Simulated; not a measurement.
# CuN2, HSE06: a self-consistent calculation at fixed positions

Program: an electronic-structure code (development build), plane waves with its own PAW datasets. The system is an isolated atom, molecule or cluster in a periodic box.

## Input

Lengths are in Å, energies in eV and positions fractional. Keys for the starting density, mixing and convergence are left out.

```yaml
crystal:
  lattice:
    - [13.895829, 0.0, 0.0]
    - [0.0, 13.895829, 0.0]
    - [0.0, 0.0, 13.895829]
  atoms:
    - { symbol: Cu, position: [0.5, 0.5, 0.5], spin: 1 }
    - { symbol: "N", position: [0.5, 0.5, 0.630266728] }
    - { symbol: "N", position: [0.5, 0.5, 0.369733272] }
kpoints:
  mp_grid: { grid: [1, 1, 1], shift: [0, 0, 0] }
magnetization:
  spin_polarized: true
scf:
  occupations: { method: fermi_dirac }
hamiltonian:
  pseudopotentials: { kind: paw }
  xc: hse06
total_charge: -1
basis:
  ecutwfc: 420
```

## Result

- Free energy: -7386.1938 eV per cell, -2462.0646 eV per atom (its zero depends on the PAW datasets)
- Valence electrons: 30
- Spin: collinear
- Total spin moment of the cell: about 0.0 μB

Electrons near each atom are the smooth valence density's integral over a sphere (radii in Å: Cu 1.40, N 1.02). The spheres may overlap, only waves up to 11 Å⁻¹ are summed, and the values aren't ionic charges. The spin moments are the program's own, from other spheres that don't overlap.

| Atom | Electrons | Spin moment, μB |
|---|---|---|
| Cu 1 | 19.18 | 0.00 |
| N 2 | 4.44 | 1.13 |
| N 3 | 4.44 | -1.13 |

Long-wave Fourier components of the smooth valence density, as its integral over the cell times exp(-iG·r), in electrons:

| h k l | d, Å | Re | Im |
|---|---|---|---|
| 0 0 1 | 13.896 | -25.9 | 0.00 |
| 0 1 0 | 13.896 | -29.4 | 0.00 |
| 1 0 0 | 13.896 | -29.4 | 0.00 |
| 0 1 1 | 9.826 | 25.4 | 0.00 |
| 0 1 -1 | 9.826 | 25.4 | 0.00 |
| 1 0 1 | 9.826 | 25.4 | 0.00 |
| 1 0 -1 | 9.826 | 25.4 | 0.00 |
| 1 1 0 | 9.826 | 28.8 | 0.00 |
| 1 -1 0 | 9.826 | 28.8 | 0.00 |
| 1 1 1 | 8.023 | -25.0 | 0.00 |
| 1 1 -1 | 8.023 | -25.0 | 0.00 |
| 1 -1 1 | 8.023 | -25.0 | 0.00 |
| 1 -1 -1 | 8.023 | -25.0 | 0.00 |
| 0 0 2 | 6.948 | 17.0 | 0.00 |

This state isn't known to be the ground state.
